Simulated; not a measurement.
# Zn6Ag3Au3, r2SCAN: a self-consistent calculation at fixed positions

Program: an electronic-structure code (development build), plane waves with its own PAW datasets. The cell is a slab in vacuum. It was generated, and needn't be a real material.

## Input

Lengths are in Å, energies in eV and positions fractional. Keys for the starting density, mixing and convergence are left out.

```yaml
crystal:
  lattice:
    - [4.673392, 0.0, 0.0]
    - [-2.300222, -3.866079, 0.0]
    - [0.0, 0.0, 17.515202]
  atoms:
    - { symbol: Zn, position: [0.406573, 0.513112, 0.125035] }
    - { symbol: Zn, position: [0.747498, 0.175032, 0.31781] }
    - { symbol: Zn, position: [0.086429, 0.832167, 0.521349] }
    - { symbol: Zn, position: [0.793826, 0.162118, 0.025376] }
    - { symbol: Zn, position: [0.099409, 0.88083, 0.220979] }
    - { symbol: Zn, position: [0.442255, 0.540892, 0.416892] }
    - { symbol: Ag, position: [0.127624, 0.889822, 0.065162] }
    - { symbol: Ag, position: [0.406653, 0.515241, 0.27171] }
    - { symbol: Ag, position: [0.735282, 0.198059, 0.481555] }
    - { symbol: Au, position: [0.746963, 0.183085, 0.179236] }
    - { symbol: Au, position: [0.098821, 0.861538, 0.37583] }
    - { symbol: Au, position: [0.374563, 0.490613, 0.5681] }
kpoints:
  mp_grid: { grid: [5, 5, 1], shift: [0.5, 0.0, 0.0] }
magnetization:
  spin_polarized: false
scf:
  occupations: { method: methfessel_paxton, width: 0.0609 }
  lower_state_search: "off"
hamiltonian:
  pseudopotentials: { kind: paw }
  xc: r2scan
basis:
  ecutwfc: 500
```

## Result

- Free energy: -82254.7917 eV per cell, -6854.5660 eV per atom (its zero depends on the PAW datasets)
- Energy extrapolated to zero smearing: -82254.7921 eV per cell
- Valence electrons: 186
- k-points at the start of the run: 13
- Spin: not polarised

Electrons near each atom are the smooth valence density's integral over a sphere (radii in Å: Zn 1.40, Ag 1.40, Au 1.40). The spheres may overlap, only waves up to 11 Å⁻¹ are summed, and the values aren't ionic charges.

| Atom | Electrons |
|---|---|
| Zn 1 | 11.19 |
| Zn 2 | 11.34 |
| Zn 3 | 11.28 |
| Zn 4 | 11.02 |
| Zn 5 | 11.29 |
| Zn 6 | 11.29 |
| Ag 7 | 18.10 |
| Ag 8 | 18.22 |
| Ag 9 | 18.09 |
| Au 10 | 17.97 |
| Au 11 | 17.92 |
| Au 12 | 17.79 |

Long-wave Fourier components of the smooth valence density, as its integral over the cell times exp(-iG·r), in electrons:

| h k l | d, Å | Re | Im |
|---|---|---|---|
| 0 0 1 | 17.515 | -30.9 | -87.5 |
| 0 0 2 | 8.758 | 22.5 | -17.3 |
| 0 0 3 | 5.838 | -16.0 | -5.08 |
| 0 0 4 | 4.379 | 13.6 | -22.0 |
| 1 0 0 | 4.016 | -0.66 | -8.84 |
| 1 -1 0 | 3.983 | -1.24 | 2.63 |
| 1 0 1 | 3.915 | 11.7 | 5.49 |
| 1 0 -1 | 3.915 | 10.9 | 6.42 |
| 1 -1 1 | 3.884 | -6.89 | 0.93 |
| 1 -1 -1 | 3.884 | -4.70 | -4.96 |
| 0 1 0 | 3.866 | 4.46 | -4.69 |
| 0 1 1 | 3.775 | 15.1 | -10.6 |
| 0 1 -1 | 3.775 | 19.4 | 4.35 |
| 1 0 2 | 3.651 | 2.59 | 2.78 |

This state isn't known to be the ground state.
